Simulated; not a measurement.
# HfCo2Sn, a composed functional: a self-consistent calculation at fixed positions

Program: an electronic-structure code (development build), plane waves with its own PAW datasets. The cell matches entry 1540771 of the Crystallography Open Database, at 1.011 times its volume per atom.

## Input

Lengths are in Å, energies in eV and positions fractional. Keys for the starting density, mixing and convergence are left out.

```yaml
crystal:
  lattice:
    - [0.0, 3.120327, 3.120327]
    - [3.120327, 0.0, 3.120327]
    - [3.120327, 3.120327, 0.0]
  atoms:
    - { symbol: Hf, position: [0.0, 0.0, 0.0] }
    - { symbol: Co, position: [0.25, 0.25, 0.25] }
    - { symbol: Co, position: [0.75, 0.75, 0.75] }
    - { symbol: Sn, position: [0.5, 0.5, 0.5] }
kpoints:
  mp_grid: { grid: [3, 3, 3], shift: [0, 0, 0] }
magnetization:
  spin_polarized: false
scf:
  occupations: { method: methfessel_paxton, width: 0.0391 }
hamiltonian:
  pseudopotentials: { kind: paw }
  xc: { exchange: pbe, correlation: pbe, exx: { coeff: 0.066 } }
basis:
  ecutwfc: 420
```

## Result

The hybrid ran on the mesh above. Its free energy and density were then corrected to a 5×5×5 mesh, by adding the change that a PBE run showed between the two meshes.

- Free energy: -31998.0862 eV per cell, -7999.5215 eV per atom (its zero depends on the PAW datasets)
- Valence electrons: 74
- k-points at the start of the run: 4
- Spin: not polarised

Electrons near each atom are the smooth valence density's integral over a sphere (radii in Å: Hf 1.40, Co 1.39, Sn 1.40). The spheres may overlap, only waves up to 11 Å⁻¹ are summed, and the values aren't ionic charges.

| Atom | Electrons |
|---|---|
| Hf 1 | 24.02 |
| Co 2 | 16.88 |
| Co 3 | 16.88 |
| Sn 4 | 12.41 |

Long-wave Fourier components of the smooth valence density, as its integral over the cell times exp(-iG·r), in electrons:

| h k l | d, Å | Re | Im |
|---|---|---|---|
| 0 0 1 | 3.603 | 9.95 | 0.00 |
| 0 1 0 | 3.603 | 9.95 | 0.00 |
| 1 0 0 | 3.603 | 9.95 | 0.00 |
| 1 1 1 | 3.603 | 9.95 | 0.00 |
| 0 1 1 | 3.120 | 0.40 | 0.00 |
| 1 0 1 | 3.120 | 0.40 | 0.00 |
| 1 1 0 | 3.120 | 0.40 | 0.00 |
| 0 1 -1 | 2.206 | 40.1 | 0.00 |
| 1 0 -1 | 2.206 | 40.1 | 0.00 |
| 1 1 2 | 2.206 | 40.1 | 0.00 |
| 1 2 1 | 2.206 | 40.1 | 0.00 |
| 1 -1 0 | 2.206 | 40.1 | 0.00 |
| 2 1 1 | 2.206 | 40.1 | 0.00 |
| 0 1 2 | 1.882 | 6.44 | 0.00 |

This state isn't known to be the ground state.
